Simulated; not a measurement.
# S4OBa2, PBE: a self-consistent calculation at fixed positions

Program: an electronic-structure code (development build), plane waves with its own PAW datasets. The cell is a known structure type with other elements put in, at an estimated volume. It was generated, and needn't be a real material.

## Input

Lengths are in Å, energies in eV and positions fractional. Keys for the starting density, mixing and convergence are left out.

```yaml
crystal:
  lattice:
    - [0.0, 4.599602, 0.0]
    - [4.599602, 0.0, 0.0]
    - [2.299801, 2.299801, -7.080861]
  atoms:
    - { symbol: S, position: [0.5, 0.0, 0.0] }
    - { symbol: S, position: [0.0, 0.5, 0.0] }
    - { symbol: O, position: [0.0, 0.0, 0.0] }
    - { symbol: Ba, position: [0.3554, 0.3554, 0.2892] }
    - { symbol: Ba, position: [0.6446, 0.6446, 0.7108] }
    - { symbol: S, position: [0.1619, 0.1619, 0.6762] }
    - { symbol: S, position: [0.8381, 0.8381, 0.3238] }
kpoints:
  mp_grid: { grid: [4, 4, 3], shift: [0.0, 0.0, 0.0] }
magnetization:
  spin_polarized: false
scf:
  occupations: { method: fermi_dirac, width: 0.118 }
  lower_state_search: "off"
hamiltonian:
  pseudopotentials: { kind: paw }
  xc: pbe
basis:
  ecutwfc: 420
```

## Result

- Free energy: -16076.8408 eV per cell, -2296.6915 eV per atom (its zero depends on the PAW datasets)
- Energy extrapolated to zero smearing: -16076.7378 eV per cell
- Valence electrons: 50
- k-points at the start of the run: 17
- Spin: not polarised

Electrons near each atom are the smooth valence density's integral over a sphere (radii in Å: S 1.32, O 0.95, Ba 1.40). The spheres may overlap, only waves up to 11 Å⁻¹ are summed, and the values aren't ionic charges.

| Atom | Electrons |
|---|---|
| S 1 | 5.11 |
| S 2 | 5.11 |
| O 3 | 5.33 |
| Ba 4 | 7.46 |
| Ba 5 | 7.46 |
| S 6 | 5.22 |
| S 7 | 5.22 |

Long-wave Fourier components of the smooth valence density, as its integral over the cell times exp(-iG·r), in electrons:

| h k l | d, Å | Re | Im |
|---|---|---|---|
| 0 0 1 | 7.081 | 7.44 | 0.00 |
| 0 1 0 | 4.375 | 2.24 | 0.00 |
| 0 1 1 | 4.375 | 2.24 | 0.00 |
| 1 0 0 | 4.375 | 2.24 | 0.00 |
| 1 0 1 | 4.375 | 2.24 | 0.00 |
| 0 0 2 | 3.540 | -0.78 | 0.00 |
| 0 1 2 | 3.294 | 5.66 | 0.00 |
| 0 1 -1 | 3.294 | 5.66 | 0.00 |
| 1 0 2 | 3.294 | 5.66 | 0.00 |
| 1 0 -1 | 3.294 | 5.66 | 0.00 |
| 1 1 1 | 3.252 | 12.4 | 0.00 |
| 1 -1 0 | 3.252 | 12.4 | 0.00 |
| 1 1 0 | 2.955 | -4.81 | 0.00 |
| 1 1 2 | 2.955 | -4.81 | 0.00 |

This state isn't known to be the ground state.
